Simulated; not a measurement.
# Co2Se2, PBE: a self-consistent calculation at fixed positions

Program: an electronic-structure code (development build), plane waves with its own PAW datasets. The cell is a known structure type with other elements put in, at an estimated volume. It was generated, and needn't be a real material.

## Input

Lengths are in Å, energies in eV and positions fractional. Keys for the starting density, mixing and convergence are left out.

```yaml
crystal:
  lattice:
    - [5.25947397, 2.62973699, 2.62973699]
    - [2.62973699, 5.25947397, 2.62973699]
    - [2.62973699, 2.62973699, 5.25947397]
  atoms:
    - { symbol: Co, position: [0.0, 0.0, 0.0], spin: 3.0 }
    - { symbol: Co, position: [0.5, 0.5, 0.5], spin: -3.0 }
    - { symbol: Se, position: [0.25, 0.25, 0.25] }
    - { symbol: Se, position: [0.75, 0.75, 0.75] }
kpoints:
  mp_grid: { grid: [6, 6, 6], shift: [0.5, 0.5, 0.5] }
magnetization:
  spin_polarized: true
scf:
  occupations: { method: fermi_dirac }
hamiltonian:
  pseudopotentials: { kind: paw }
  xc: pbe
basis:
  ecutwfc: 420
```

## Result

- Free energy: -21189.8841 eV per cell, -5297.4710 eV per atom (its zero depends on the PAW datasets)
- Energy extrapolated to zero smearing: -21189.7536 eV per cell
- Valence electrons: 66
- k-points at the start of the run: 28
- Spin: collinear
- Total spin moment of the cell: about 0.0 μB

Electrons near each atom are the smooth valence density's integral over a sphere (radii in Å: Co 1.39, Se 1.40). The spheres may overlap, only waves up to 11 Å⁻¹ are summed, and the values aren't ionic charges. The spin moments are the program's own, from other spheres that don't overlap.

| Atom | Electrons | Spin moment, μB |
|---|---|---|
| Co 1 | 16.30 | 1.98 |
| Co 2 | 16.30 | -1.98 |
| Se 3 | 15.11 | 0.00 |
| Se 4 | 15.11 | 0.00 |

Long-wave Fourier components of the smooth valence density, as the integral over the cell of the density times exp(-iG·r), in electrons:

| h k l | d, Å | Re | Im |
|---|---|---|---|
| 2 2 2 | 3.037 | 3.31 | 0.00 |
| 0 1 1 | 3.037 | 3.30 | 0.00 |
| 1 0 1 | 3.037 | 3.30 | 0.00 |
| 1 1 0 | 3.037 | 3.30 | 0.00 |
| 1 1 2 | 2.630 | 43.0 | 0.00 |
| 1 2 1 | 2.630 | 43.0 | 0.00 |
| 2 1 1 | 2.630 | 43.0 | 0.00 |
| 3 2 3 | 1.859 | 32.4 | 0.00 |
| 2 3 3 | 1.859 | 32.4 | 0.00 |
| 3 3 2 | 1.859 | 32.4 | 0.00 |
| 0 1 -1 | 1.859 | 32.4 | 0.00 |
| 1 0 -1 | 1.859 | 32.4 | 0.00 |
| 1 -1 0 | 1.859 | 32.4 | 0.00 |
| 3 3 4 | 1.586 | 3.26 | 0.00 |

This state isn't known to be the ground state.
